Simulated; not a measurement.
# Dy4Se8Rb2Cu2, revPBE: a self-consistent calculation at fixed positions

Program: an electronic-structure code (development build), plane waves with its own PAW datasets. The cell matches entry 1521188 of the Crystallography Open Database, at 0.995 times its volume per atom.

## Input

Lengths are in Å, energies in eV and positions fractional. Keys for the starting density, mixing and convergence are left out.

```yaml
crystal:
  lattice:
    - [2.05809158, 7.02866447, 0.0]
    - [2.05809158, -7.02866447, 0.0]
    - [0.0, 0.0, -14.26494979]
  atoms:
    - { symbol: Dy, position: [0.36583, 0.63417, 0.93691] }
    - { symbol: Dy, position: [0.63417, 0.36583, 0.43691] }
    - { symbol: Dy, position: [0.63417, 0.36583, 0.06309] }
    - { symbol: Dy, position: [0.36583, 0.63417, 0.56309] }
    - { symbol: Se, position: [0.0, 0.0, 0.0] }
    - { symbol: Se, position: [0.0, 0.0, 0.5] }
    - { symbol: Rb, position: [0.11032, 0.88968, 0.75] }
    - { symbol: Rb, position: [0.88968, 0.11032, 0.25] }
    - { symbol: Se, position: [0.43042, 0.56958, 0.75] }
    - { symbol: Se, position: [0.56958, 0.43042, 0.25] }
    - { symbol: Se, position: [0.26343, 0.73657, 0.39051] }
    - { symbol: Se, position: [0.73657, 0.26343, 0.89051] }
    - { symbol: Se, position: [0.73657, 0.26343, 0.60949] }
    - { symbol: Se, position: [0.26343, 0.73657, 0.10949] }
    - { symbol: Cu, position: [0.8366, 0.1634, 0.75] }
    - { symbol: Cu, position: [0.1634, 0.8366, 0.25] }
kpoints:
  mp_grid: { grid: [5, 5, 2], shift: [0.5, 0.5, 0.0] }
magnetization:
  spin_polarized: false
scf:
  occupations: { method: fermi_dirac }
  lower_state_search: "off"
hamiltonian:
  pseudopotentials: { kind: paw }
  xc: revpbe
basis:
  ecutwfc: 420
```

## Result

- Free energy: -106050.6961 eV per cell, -6628.1685 eV per atom (its zero depends on the PAW datasets)
- Energy extrapolated to zero smearing: -106049.1628 eV per cell
- Valence electrons: 264
- k-points at the start of the run: 18
- Spin: not polarised

Electrons near each atom are the smooth valence density's integral over a sphere (radii in Å: Dy 1.40, Se 1.40, Rb 1.40, Cu 1.40). The spheres may overlap, only waves up to 11 Å⁻¹ are summed, and the values aren't ionic charges.

| Atom | Electrons |
|---|---|
| Dy 1 | 17.85 |
| Dy 2 | 17.85 |
| Dy 3 | 17.85 |
| Dy 4 | 17.85 |
| Se 5 | 15.06 |
| Se 6 | 15.06 |
| Rb 7 | 7.49 |
| Rb 8 | 7.49 |
| Se 9 | 15.16 |
| Se 10 | 15.16 |
| Se 11 | 15.16 |
| Se 12 | 15.16 |
| Se 13 | 15.16 |
| Se 14 | 15.16 |
| Cu 15 | 18.57 |
| Cu 16 | 18.57 |

Long-wave Fourier components of the smooth valence density, as its integral over the cell times exp(-iG·r), in electrons:

| h k l | d, Å | Re | Im |
|---|---|---|---|
| 0 0 2 | 7.133 | 11.0 | 0.00 |
| 1 -1 0 | 7.029 | -31.9 | 0.00 |
| 1 -1 1 | 6.305 | -60.1 | 0.00 |
| 1 -1 -1 | 6.305 | 60.1 | 0.00 |
| 1 -1 2 | 5.006 | 7.50 | 0.00 |
| 1 -1 -2 | 5.006 | 7.50 | 0.00 |
| 1 0 0 | 3.950 | -16.1 | 0.00 |
| 0 1 0 | 3.950 | -16.1 | 0.00 |
| 1 -1 3 | 3.938 | -10.2 | 0.00 |
| 1 -1 -3 | 3.938 | 10.2 | 0.00 |
| 1 0 1 | 3.807 | -24.5 | 0.00 |
| 1 0 -1 | 3.807 | 24.5 | 0.00 |
| 0 1 1 | 3.807 | 24.5 | 0.00 |
| 0 1 -1 | 3.807 | -24.5 | 0.00 |

This state isn't known to be the ground state.
